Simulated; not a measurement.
# Te4Au2Cl2, PBE: a self-consistent calculation at fixed positions

Program: an electronic-structure code (development build), plane waves with its own PAW datasets. The cell is strained, with displaced atoms. It was generated, and needn't be a real material.

## Input

Lengths are in Å, energies in eV and positions fractional. Keys for the starting density, mixing and convergence are left out.

```yaml
crystal:
  lattice:
    - [3.964887, -0.005463, -0.006664]
    - [1.990506, -5.832909, -0.013577]
    - [0.014543, -0.015147, -8.629402]
  atoms:
    - { symbol: Te, position: [0.62006, 0.778788, 0.94703] }
    - { symbol: Te, position: [0.403873, 0.225947, 0.452488] }
    - { symbol: Te, position: [0.39828, 0.221907, 0.050281] }
    - { symbol: Te, position: [0.604117, 0.780811, 0.539848] }
    - { symbol: Au, position: [0.101762, 0.824354, 0.743027] }
    - { symbol: Au, position: [0.893634, 0.178025, 0.249127] }
    - { symbol: Cl, position: [0.840702, 0.328273, 0.742164] }
    - { symbol: Cl, position: [0.151966, 0.679931, 0.255147] }
kpoints:
  mp_grid: { grid: [5, 3, 2], shift: [0.0, 0.0, 0.0] }
magnetization:
  spin_polarized: false
scf:
  occupations: { method: gaussian, width: 0.1447 }
  lower_state_search: "off"
hamiltonian:
  pseudopotentials: { kind: paw }
  xc: pbe
basis:
  ecutwfc: 420
```

## Result

- Free energy: -56378.9193 eV per cell, -7047.3649 eV per atom (its zero depends on the PAW datasets)
- Energy extrapolated to zero smearing: -56378.9073 eV per cell
- Valence electrons: 116
- k-points at the start of the run: 16
- Spin: not polarised

Electrons near each atom are the smooth valence density's integral over a sphere (radii in Å: Te 1.40, Au 1.40, Cl 1.28). The spheres may overlap, only waves up to 11 Å⁻¹ are summed, and the values aren't ionic charges.

| Atom | Electrons |
|---|---|
| Te 1 | 14.09 |
| Te 2 | 14.11 |
| Te 3 | 14.11 |
| Te 4 | 14.10 |
| Au 5 | 17.97 |
| Au 6 | 18.01 |
| Cl 7 | 6.17 |
| Cl 8 | 6.17 |

Long-wave Fourier components of the smooth valence density, as its integral over the cell times exp(-iG·r), in electrons:

| h k l | d, Å | Re | Im |
|---|---|---|---|
| 0 0 1 | 8.629 | -1.63 | -0.46 |
| 0 1 0 | 5.830 | 18.7 | -0.08 |
| 0 1 1 | 4.839 | -32.7 | -0.70 |
| 0 1 -1 | 4.823 | 32.7 | -0.81 |
| 0 0 2 | 4.315 | -0.47 | -0.34 |
| 1 1 0 | 3.757 | -3.56 | 1.91 |
| 1 0 0 | 3.751 | -7.76 | 1.85 |
| 0 1 2 | 3.474 | -3.14 | -0.24 |
| 0 1 -2 | 3.462 | -0.34 | 0.76 |
| 1 1 1 | 3.450 | 2.53 | -0.18 |
| 1 0 1 | 3.442 | 1.92 | 1.32 |
| 1 1 -1 | 3.439 | -5.20 | 0.47 |
| 1 0 -1 | 3.437 | -0.99 | 0.02 |
| 0 2 0 | 2.915 | -52.1 | 1.22 |

This state isn't known to be the ground state.
